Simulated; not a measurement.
# Nb2MnBa3F9, PBE +U: a self-consistent calculation at fixed positions

Program: an electronic-structure code (development build), plane waves with its own PAW datasets. The cell is a known structure type with other elements put in, at an estimated volume. It was generated, and needn't be a real material.

## Input

Lengths are in Å, energies in eV and positions fractional. Keys for the starting density, mixing and convergence are left out.

```yaml
crystal:
  lattice:
    - [3.021275, 5.232988, 0.0]
    - [-3.021264, 5.232988, 0.0]
    - [0.0, 0.0, 7.426415]
  atoms:
    - { symbol: Nb, position: [0.3333, 0.3334, 0.174] }
    - { symbol: Nb, position: [0.6667, 0.6666, 0.826] }
    - { symbol: Mn, position: [0.0, 0.0, 0.5] }
    - { symbol: Ba, position: [0.0, 0.0, 0.0] }
    - { symbol: Ba, position: [0.3333, 0.3334, 0.6659] }
    - { symbol: Ba, position: [0.6667, 0.6666, 0.3341] }
    - { symbol: F, position: [0.5, 0.5, 0.0] }
    - { symbol: F, position: [0.0, 0.5, 0.0] }
    - { symbol: F, position: [0.5, 0.0, 0.0] }
    - { symbol: F, position: [0.1732, 0.1732, 0.3216] }
    - { symbol: F, position: [0.6536, 0.1732, 0.3216] }
    - { symbol: F, position: [0.1732, 0.6536, 0.3216] }
    - { symbol: F, position: [0.3464, 0.8268, 0.6784] }
    - { symbol: F, position: [0.8268, 0.8268, 0.6784] }
    - { symbol: F, position: [0.8268, 0.3464, 0.6784] }
kpoints:
  mp_grid: { grid: [4, 4, 3], shift: [0.0, 0.0, 0.5] }
magnetization:
  spin_polarized: false
scf:
  occupations: { method: fermi_dirac }
  lower_state_search: "off"
hamiltonian:
  pseudopotentials: { kind: paw }
  xc: pbe
  hubbard:
    projectors: all-electron-ortho-atomic
    sites: [{ species: Mn, l: d, u_eff: 3.19 }]
basis:
  ecutwfc: 420
```

## Result

- Free energy: -38129.5767 eV per cell, -2541.9718 eV per atom (its zero depends on the PAW datasets)
- Energy extrapolated to zero smearing: -38129.3234 eV per cell
- Valence electrons: 134
- k-points at the start of the run: 17
- Spin: not polarised

Electrons near each atom are the smooth valence density's integral over a sphere (radii in Å: Nb 1.40, Mn 1.40, Ba 1.40, F 0.96). The spheres may overlap, only waves up to 11 Å⁻¹ are summed, and the values aren't ionic charges.

| Atom | Electrons |
|---|---|
| Nb 1 | 11.90 |
| Nb 2 | 11.90 |
| Mn 3 | 14.19 |
| Ba 4 | 7.38 |
| Ba 5 | 7.39 |
| Ba 6 | 7.39 |
| F 7 | 6.73 |
| F 8 | 6.73 |
| F 9 | 6.73 |
| F 10 | 6.75 |
| F 11 | 6.75 |
| F 12 | 6.75 |
| F 13 | 6.75 |
| F 14 | 6.75 |
| F 15 | 6.75 |

Eigenvalues of the Hubbard occupation matrices (for one spin):

- Mn 3 3d: 0.05 0.05 0.97 0.97 0.97

Long-wave Fourier components of the smooth valence density, as its integral over the cell times exp(-iG·r), in electrons:

| h k l | d, Å | Re | Im |
|---|---|---|---|
| 0 0 1 | 7.426 | -0.86 | 0.00 |
| 1 0 0 | 5.233 | 1.04 | 0.00 |
| 1 1 0 | 5.233 | 1.04 | 0.00 |
| 0 1 0 | 5.233 | 1.02 | 0.00 |
| 1 0 1 | 4.278 | -32.8 | 0.00 |
| 1 0 -1 | 4.278 | 0.08 | 0.00 |
| 1 1 1 | 4.278 | 0.08 | 0.00 |
| 1 1 -1 | 4.278 | -32.8 | 0.00 |
| 0 1 1 | 4.278 | -32.8 | 0.00 |
| 0 1 -1 | 4.278 | 0.08 | 0.00 |
| 0 0 2 | 3.713 | -2.16 | 0.00 |
| 1 0 2 | 3.028 | 4.89 | 0.00 |
| 1 0 -2 | 3.028 | 18.7 | 0.00 |
| 1 1 2 | 3.028 | 18.7 | 0.00 |

This state isn't known to be the ground state.
